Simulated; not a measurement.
# CoAuK2Se4, PBE with spin-orbit coupling: a self-consistent calculation at fixed positions

Program: an electronic-structure code (development build), plane waves with its own PAW datasets. The cell is a known structure type with other elements put in, at an estimated volume. It was generated, and needn't be a real material.

## Input

Lengths are in Å, energies in eV and positions fractional. Keys for the starting density, mixing and convergence are left out.

```yaml
crystal:
  lattice:
    - [-3.894435, 3.894435, 3.354588]
    - [3.894435, -3.894435, 3.354588]
    - [3.894435, 3.894435, -3.354588]
  atoms:
    - { symbol: Co, position: [0.5, 0.5, 0.0], spin: 3, spin_axis: [0.6039, 0.6039, -0.52019] }
    - { symbol: Au, position: [0.0, 0.0, 0.0] }
    - { symbol: K, position: [0.5, 0.0, 0.5] }
    - { symbol: K, position: [0.0, 0.5, 0.5] }
    - { symbol: Se, position: [0.5641, 0.5641, 0.6556] }
    - { symbol: Se, position: [0.4359, 0.0915, 0.0] }
    - { symbol: Se, position: [0.9085, 0.9085, 0.3444] }
    - { symbol: Se, position: [0.0915, 0.4359, 0.0] }
kpoints:
  mp_grid: { grid: [4, 4, 3], shift: [0.5, 0.5, 0.0] }
magnetization:
  noncollinear: true
  spin_orbit: true
scf:
  occupations: { method: fermi_dirac, width: 0.0133 }
hamiltonian:
  pseudopotentials: { kind: paw_fr }
  xc: pbe
basis:
  ecutwfc: 420
```

## Result

- Free energy: -43268.6057 eV per cell, -5408.5757 eV per atom (its zero depends on the PAW datasets)
- Energy extrapolated to zero smearing: -43268.6037 eV per cell
- Valence electrons: 118
- k-points at the start of the run: 26
- Spin: spinor wavefunctions
- Total spin moment of the cell: about (0.9, 0.9, 0.0) μB

Electrons near each atom are the smooth valence density's integral over a sphere (radii in Å: Co 1.39, Au 1.40, K 1.40, Se 1.40). The spheres may overlap, only waves up to 11 Å⁻¹ are summed, and the values aren't ionic charges. The spin moments are the program's own, under a smooth weight round each atom that overlaps its neighbours', so an atom can show some of a neighbour's spin and they needn't add up to the total.

| Atom | Electrons | Spin moment (x, y, z), μB |
|---|---|---|
| Co 1 | 16.31 | 1.25, 1.25, -0.02 |
| Au 2 | 17.79 | -0.12, -0.12, 0.00 |
| K 3 | 7.84 | 0.00, 0.00, 0.00 |
| K 4 | 7.84 | 0.00, 0.00, 0.00 |
| Se 5 | 14.94 | -0.04, -0.04, 0.00 |
| Se 6 | 14.94 | -0.04, -0.04, 0.00 |
| Se 7 | 14.94 | -0.04, -0.04, 0.00 |
| Se 8 | 14.94 | -0.04, -0.04, 0.00 |

Long-wave Fourier components of the smooth valence density, as its integral over the cell times exp(-iG·r), in electrons:

| h k l | d, Å | Re | Im |
|---|---|---|---|
| 0 0 1 | 5.508 | 29.4 | 0.00 |
| 1 -1 0 | 5.508 | 29.4 | 0.00 |
| 0 1 0 | 5.083 | -1.46 | 0.00 |
| 0 1 -1 | 5.083 | -1.46 | 0.00 |
| 1 0 0 | 5.083 | -1.46 | 0.00 |
| 1 0 -1 | 5.083 | -1.46 | 0.00 |
| 1 -1 -1 | 3.894 | 12.1 | 0.00 |
| 1 -1 1 | 3.894 | 12.1 | 0.00 |
| 1 1 -1 | 3.355 | -8.82 | 0.00 |
| 1 -2 0 | 3.091 | 0.30 | -32.3 |
| 2 -1 -1 | 3.091 | 0.30 | 32.3 |
| 0 1 1 | 3.091 | 0.30 | -32.3 |
| 0 1 -2 | 3.091 | 0.30 | -32.3 |
| 1 0 1 | 3.091 | 0.30 | -32.3 |

This state isn't known to be the ground state.
